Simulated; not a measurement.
# Ga2Sr2As4K4, r2SCAN: a self-consistent calculation at fixed positions

Program: an electronic-structure code (development build), plane waves with its own PAW datasets. The cell is a known structure type with other elements put in, at an estimated volume. It was generated, and needn't be a real material.

## Input

Lengths are in Å, energies in eV and positions fractional. Keys for the starting density, mixing and convergence are left out.

```yaml
crystal:
  lattice:
    - [0.0, 0.0, 6.767996]
    - [6.932213, 0.0, 0.0]
    - [3.466107, 7.623417, -3.383998]
  atoms:
    - { symbol: Ga, position: [0.75, 0.5, 0.0] }
    - { symbol: Ga, position: [0.25, 0.5, 0.0] }
    - { symbol: Sr, position: [0.25, 0.0, 0.0] }
    - { symbol: Sr, position: [0.75, 0.0, 0.0] }
    - { symbol: As, position: [0.59463, 0.60684, 0.18926] }
    - { symbol: As, position: [0.40537, 0.39316, 0.81074] }
    - { symbol: As, position: [0.90537, 0.7961, 0.81074] }
    - { symbol: As, position: [0.09463, 0.2039, 0.18926] }
    - { symbol: K, position: [0.82584, 0.41583, 0.65168] }
    - { symbol: K, position: [0.17416, 0.58417, 0.34832] }
    - { symbol: K, position: [0.67416, 0.06751, 0.34832] }
    - { symbol: K, position: [0.32584, 0.93249, 0.65168] }
kpoints:
  mp_grid: { grid: [3, 3, 3], shift: [0.0, 0.0, 0.5] }
magnetization:
  spin_polarized: false
scf:
  occupations: { method: fermi_dirac, width: 0.011 }
  lower_state_search: "off"
hamiltonian:
  pseudopotentials: { kind: paw }
  xc: r2scan
basis:
  ecutwfc: 500
```

## Result

- Free energy: -40325.9933 eV per cell, -3360.4994 eV per atom (its zero depends on the PAW datasets)
- Energy extrapolated to zero smearing: -40325.9917 eV per cell
- Valence electrons: 142
- k-points at the start of the run: 8
- Spin: not polarised

Electrons near each atom are the smooth valence density's integral over a sphere (radii in Å: Ga 1.40, Sr 1.40, As 1.40, K 1.40). The spheres may overlap, only waves up to 11 Å⁻¹ are summed, and the values aren't ionic charges.

| Atom | Electrons |
|---|---|
| Ga 1 | 11.96 |
| Ga 2 | 11.96 |
| Sr 3 | 8.16 |
| Sr 4 | 8.16 |
| As 5 | 14.12 |
| As 6 | 14.12 |
| As 7 | 14.12 |
| As 8 | 14.12 |
| K 9 | 7.84 |
| K 10 | 7.84 |
| K 11 | 7.84 |
| K 12 | 7.84 |

Long-wave Fourier components of the smooth valence density, as its integral over the cell times exp(-iG·r), in electrons:

| h k l | d, Å | Re | Im |
|---|---|---|---|
| 0 0 1 | 7.623 | 44.0 | 0.00 |
| 0 1 1 | 6.311 | -20.4 | 0.00 |
| 0 1 0 | 6.311 | -20.4 | 0.00 |
| 0 1 2 | 4.099 | -6.41 | 0.00 |
| 0 1 -1 | 4.099 | -6.41 | 0.00 |
| 1 1 1 | 4.088 | -22.3 | 0.00 |
| 1 -1 0 | 4.088 | 22.3 | 0.00 |
| 1 -1 -2 | 4.088 | -22.3 | 0.00 |
| 1 1 -1 | 4.088 | 22.3 | 0.00 |
| 0 0 2 | 3.812 | -9.62 | 0.00 |
| 0 2 1 | 3.466 | -28.6 | 0.00 |
| 2 0 -1 | 3.384 | 36.0 | 0.00 |
| 0 2 2 | 3.155 | 27.7 | 0.00 |
| 0 2 0 | 3.155 | 27.7 | 0.00 |

This state isn't known to be the ground state.
